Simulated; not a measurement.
# LaO6F3, PBE with spin-orbit coupling: a self-consistent calculation at fixed positions

Program: an electronic-structure code (development build), plane waves with its own PAW datasets. The cell is a known structure type with other elements put in, then strained and with its atoms displaced. It was generated, and needn't be a real material.

## Input

Lengths are in Å, energies in eV and positions fractional. Keys for the starting density, mixing and convergence are left out.

```yaml
crystal:
  lattice:
    - [5.508864, 3.33692, 1.366867]
    - [-5.45833, 3.208548, 1.458613]
    - [-0.085906, -6.559331, 1.443881]
  atoms:
    - { symbol: La, position: [0.271627, 0.274066, 0.259949] }
    - { symbol: O, position: [0.552051, 0.134501, 0.140702] }
    - { symbol: O, position: [0.140762, 0.551871, 0.144926] }
    - { symbol: O, position: [0.150869, 0.159989, 0.565597] }
    - { symbol: O, position: [0.613461, 0.86773, 0.863749] }
    - { symbol: O, position: [0.890005, 0.645005, 0.886088] }
    - { symbol: O, position: [0.865769, 0.861671, 0.607954] }
    - { symbol: F, position: [0.437812, 0.896496, 0.893626] }
    - { symbol: F, position: [0.881324, 0.438034, 0.898873] }
    - { symbol: F, position: [0.872071, 0.880449, 0.418559] }
kpoints:
  mp_grid: { grid: [5, 5, 5], shift: [0.0, 0.0, 0.5] }
magnetization:
  noncollinear: true
  spin_orbit: true
scf:
  occupations: { method: fermi_dirac }
hamiltonian:
  pseudopotentials: { kind: paw_fr }
  xc: pbe
basis:
  ecutwfc: 420
```

## Result

- Free energy: -12055.7068 eV per cell, -1205.5707 eV per atom (its zero depends on the PAW datasets)
- Energy extrapolated to zero smearing: -12055.7016 eV per cell
- Valence electrons: 68
- k-points at the start of the run: 63
- Spin: spinor wavefunctions, with every site's spin moment under 0.01 μB

Electrons near each atom are the smooth valence density's integral over a sphere (radii in Å: La 1.40, O 0.95, F 0.96). The spheres may overlap, only waves up to 11 Å⁻¹ are summed, and the values aren't ionic charges.

| Atom | Electrons |
|---|---|
| La 1 | 8.01 |
| O 2 | 6.17 |
| O 3 | 6.04 |
| O 4 | 5.77 |
| O 5 | 5.81 |
| O 6 | 5.74 |
| O 7 | 5.77 |
| F 8 | 7.39 |
| F 9 | 7.23 |
| F 10 | 7.07 |

Long-wave Fourier components of the smooth valence density, as its integral over the cell times exp(-iG·r), in electrons:

| h k l | d, Å | Re | Im |
|---|---|---|---|
| 1 0 -1 | 5.683 | 3.11 | -0.04 |
| 0 1 -1 | 5.569 | 3.69 | -0.63 |
| 1 -1 0 | 5.482 | 3.45 | 0.25 |
| 0 0 1 | 3.924 | 8.49 | 2.81 |
| 0 1 0 | 3.909 | 7.34 | 4.67 |
| 1 0 0 | 3.880 | 6.80 | 4.04 |
| 1 1 -2 | 3.277 | -11.0 | 4.09 |
| 1 -1 -1 | 3.228 | -25.2 | 1.10 |
| 2 -1 -1 | 3.223 | -11.4 | -7.61 |
| 1 1 -1 | 3.213 | -24.5 | -2.45 |
| 1 -2 1 | 3.161 | -12.0 | 5.05 |
| 1 -1 1 | 3.155 | -24.6 | -3.43 |
| 2 0 -2 | 2.841 | 20.3 | 1.24 |
| 1 0 -2 | 2.824 | 16.1 | 5.99 |

This state isn't known to be the ground state.
